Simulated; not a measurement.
# Os3Ge3Rh3, PBE: a self-consistent calculation at fixed positions

Program: an electronic-structure code (development build), plane waves with its own PAW datasets. The cell is a known structure type with other elements put in, at an estimated volume. It was generated, and needn't be a real material.

## Input

Lengths are in Å, energies in eV and positions fractional. Keys for the starting density, mixing and convergence are left out.

```yaml
crystal:
  lattice:
    - [3.319868, 5.750176, 0.0]
    - [-3.319868, 5.750176, 0.0]
    - [0.0, 0.0, 3.231226]
  atoms:
    - { symbol: Os, position: [0.40152, 0.59848, 0.0] }
    - { symbol: Os, position: [0.59848, 0.0, 0.0] }
    - { symbol: Os, position: [0.0, 0.40152, 0.0] }
    - { symbol: Ge, position: [0.73417, 0.26583, 0.5] }
    - { symbol: Ge, position: [0.26583, 0.0, 0.5] }
    - { symbol: Ge, position: [0.0, 0.73417, 0.5] }
    - { symbol: Rh, position: [0.3333, 0.3334, 0.5] }
    - { symbol: Rh, position: [0.6667, 0.6666, 0.5] }
    - { symbol: Rh, position: [0.0, 0.0, 0.0] }
kpoints:
  mp_grid: { grid: [3, 3, 6], shift: [0.0, 0.0, 0.5] }
magnetization:
  spin_polarized: false
scf:
  occupations: { method: gaussian, width: 0.0355 }
  lower_state_search: "off"
hamiltonian:
  pseudopotentials: { kind: paw }
  xc: pbe
basis:
  ecutwfc: 420
```

## Result

- Free energy: -66242.1489 eV per cell, -7360.2388 eV per atom (its zero depends on the PAW datasets)
- Energy extrapolated to zero smearing: -66242.1442 eV per cell
- Valence electrons: 141
- k-points at the start of the run: 12
- Spin: not polarised

Electrons near each atom are the smooth valence density's integral over a sphere (radii in Å: Os 1.40, Ge 1.40, Rh 1.40). The spheres may overlap, only waves up to 11 Å⁻¹ are summed, and the values aren't ionic charges.

| Atom | Electrons |
|---|---|
| Os 1 | 14.94 |
| Os 2 | 14.94 |
| Os 3 | 14.94 |
| Ge 4 | 13.57 |
| Ge 5 | 13.57 |
| Ge 6 | 13.57 |
| Rh 7 | 16.89 |
| Rh 8 | 16.89 |
| Rh 9 | 17.03 |

Long-wave Fourier components of the smooth valence density, as its integral over the cell times exp(-iG·r), in electrons:

| h k l | d, Å | Re | Im |
|---|---|---|---|
| 0 1 0 | 5.750 | 1.37 | 0.00 |
| 1 0 0 | 5.750 | 1.39 | 0.00 |
| 1 1 0 | 5.750 | 1.39 | 0.00 |
| 1 2 0 | 3.320 | 9.77 | -1.26 |
| 1 -1 0 | 3.320 | 9.77 | -1.26 |
| 2 1 0 | 3.320 | 9.77 | 1.26 |
| 0 0 1 | 3.231 | -12.2 | 0.00 |
| 0 2 0 | 2.875 | 5.33 | 0.00 |
| 2 0 0 | 2.875 | 5.31 | 0.00 |
| 2 2 0 | 2.875 | 5.31 | 0.00 |
| 0 1 1 | 2.817 | 7.48 | 0.00 |
| 0 1 -1 | 2.817 | 7.48 | 0.00 |
| 1 1 1 | 2.817 | 7.47 | 0.00 |
| 1 1 -1 | 2.817 | 7.47 | 0.00 |

This state isn't known to be the ground state.
